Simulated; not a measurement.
# InCo3Ge, r2SCAN: a self-consistent calculation at fixed positions

Program: an electronic-structure code (development build), plane waves with its own PAW datasets. The cell is a known structure type with other elements put in, at an estimated volume. It was generated, and needn't be a real material.

## Input

Lengths are in Å, energies in eV and positions fractional. Keys for the starting density, mixing and convergence are left out.

```yaml
crystal:
  lattice:
    - [4.109115, 0.0, 0.0]
    - [0.0, 4.109115, 0.0]
    - [0.0, 0.0, 4.109115]
  atoms:
    - { symbol: In, position: [0.0, 0.0, 0.0] }
    - { symbol: Co, position: [0.0, 0.5, 0.5] }
    - { symbol: Co, position: [0.5, 0.0, 0.5] }
    - { symbol: Co, position: [0.5, 0.5, 0.0] }
    - { symbol: Ge, position: [0.5, 0.5, 0.5] }
kpoints:
  mp_grid: { grid: [5, 5, 5], shift: [0.5, 0.5, 0.5] }
magnetization:
  spin_polarized: false
scf:
  occupations: { method: fermi_dirac }
  lower_state_search: "off"
hamiltonian:
  pseudopotentials: { kind: paw }
  xc: r2scan
basis:
  ecutwfc: 500
```

## Result

- Free energy: -25304.9185 eV per cell, -5060.9837 eV per atom (its zero depends on the PAW datasets)
- Energy extrapolated to zero smearing: -25304.8417 eV per cell
- Valence electrons: 78
- k-points at the start of the run: 10
- Spin: not polarised

Electrons near each atom are the smooth valence density's integral over a sphere (radii in Å: In 1.40, Co 1.39, Ge 1.40). The spheres may overlap, only waves up to 11 Å⁻¹ are summed, and the values aren't ionic charges.

| Atom | Electrons |
|---|---|
| In 1 | 11.35 |
| Co 2 | 17.10 |
| Co 3 | 17.10 |
| Co 4 | 17.10 |
| Ge 5 | 15.05 |

Long-wave Fourier components of the smooth valence density, as its integral over the cell times exp(-iG·r), in electrons:

| h k l | d, Å | Re | Im |
|---|---|---|---|
| 0 0 1 | 4.109 | -16.2 | 0.00 |
| 0 1 0 | 4.109 | -16.2 | 0.00 |
| 1 0 0 | 4.109 | -16.2 | 0.00 |
| 0 1 1 | 2.906 | 4.40 | 0.00 |
| 0 1 -1 | 2.906 | 4.40 | 0.00 |
| 1 0 1 | 2.906 | 4.40 | 0.00 |
| 1 0 -1 | 2.906 | 4.40 | 0.00 |
| 1 1 0 | 2.906 | 4.40 | 0.00 |
| 1 -1 0 | 2.906 | 4.40 | 0.00 |
| 1 1 1 | 2.372 | 30.5 | 0.00 |
| 1 1 -1 | 2.372 | 30.5 | 0.00 |
| 1 -1 1 | 2.372 | 30.5 | 0.00 |
| 1 -1 -1 | 2.372 | 30.5 | 0.00 |
| 0 0 2 | 2.055 | 41.8 | 0.00 |

This state isn't known to be the ground state.
